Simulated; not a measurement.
# Sc2S2, PBE: a self-consistent calculation at fixed positions

Program: an electronic-structure code (development build), plane waves with its own PAW datasets. The cell is strained, with displaced atoms. It was generated, and needn't be a real material.

## Input

Lengths are in Å, energies in eV and positions fractional. Keys for the starting density, mixing and convergence are left out.

```yaml
crystal:
  lattice:
    - [-2.514225, 5.025836, 2.467206]
    - [2.544597, -0.022567, 2.542712]
    - [2.469159, 2.46395, 0.052871]
  atoms:
    - { symbol: Sc, position: [0.243005, 0.746527, 0.506633] }
    - { symbol: Sc, position: [0.757397, 0.252217, 0.497165] }
    - { symbol: S, position: [0.995205, 0.018329, 0.988104] }
    - { symbol: S, position: [0.50479, 0.520998, 0.996536] }
kpoints:
  mp_grid: { grid: [3, 6, 6], shift: [0.0, 0.5, 0.5] }
magnetization:
  spin_polarized: false
scf:
  occupations: { method: fermi_dirac }
  lower_state_search: "off"
hamiltonian:
  pseudopotentials: { kind: paw }
  xc: pbe
basis:
  ecutwfc: 420
```

## Result

- Free energy: -6082.8129 eV per cell, -1520.7032 eV per atom (its zero depends on the PAW datasets)
- Energy extrapolated to zero smearing: -6082.7858 eV per cell
- Valence electrons: 34
- k-points at the start of the run: 54
- Spin: not polarised

Electrons near each atom are the smooth valence density's integral over a sphere (radii in Å: Sc 1.40, S 1.32). The spheres may overlap, only waves up to 11 Å⁻¹ are summed, and the values aren't ionic charges.

| Atom | Electrons |
|---|---|
| Sc 1 | 9.93 |
| Sc 2 | 10.01 |
| S 3 | 5.74 |
| S 4 | 5.67 |

Long-wave Fourier components of the smooth valence density, as its integral over the cell times exp(-iG·r), in electrons:

| h k l | d, Å | Re | Im |
|---|---|---|---|
| 1 0 0 | 5.753 | 0.84 | 0.29 |
| 0 1 0 | 3.042 | -0.24 | 0.04 |
| 0 1 1 | 3.023 | -0.15 | 0.20 |
| 1 0 1 | 2.973 | -0.22 | 0.30 |
| 1 -1 0 | 2.935 | -7.40 | 0.73 |
| 1 1 1 | 2.900 | -7.36 | -0.28 |
| 2 0 0 | 2.877 | -7.29 | 0.03 |
| 0 0 1 | 2.819 | -7.30 | 0.39 |
| 1 -1 -1 | 2.498 | 14.3 | 0.34 |
| 1 1 0 | 2.496 | 14.2 | -0.41 |
| 2 0 1 | 2.494 | 14.2 | 0.02 |
| 2 -1 0 | 2.328 | -0.74 | 0.16 |
| 2 1 1 | 2.301 | -0.75 | 0.29 |
| 1 0 -1 | 2.242 | -0.71 | -0.01 |

This state isn't known to be the ground state.
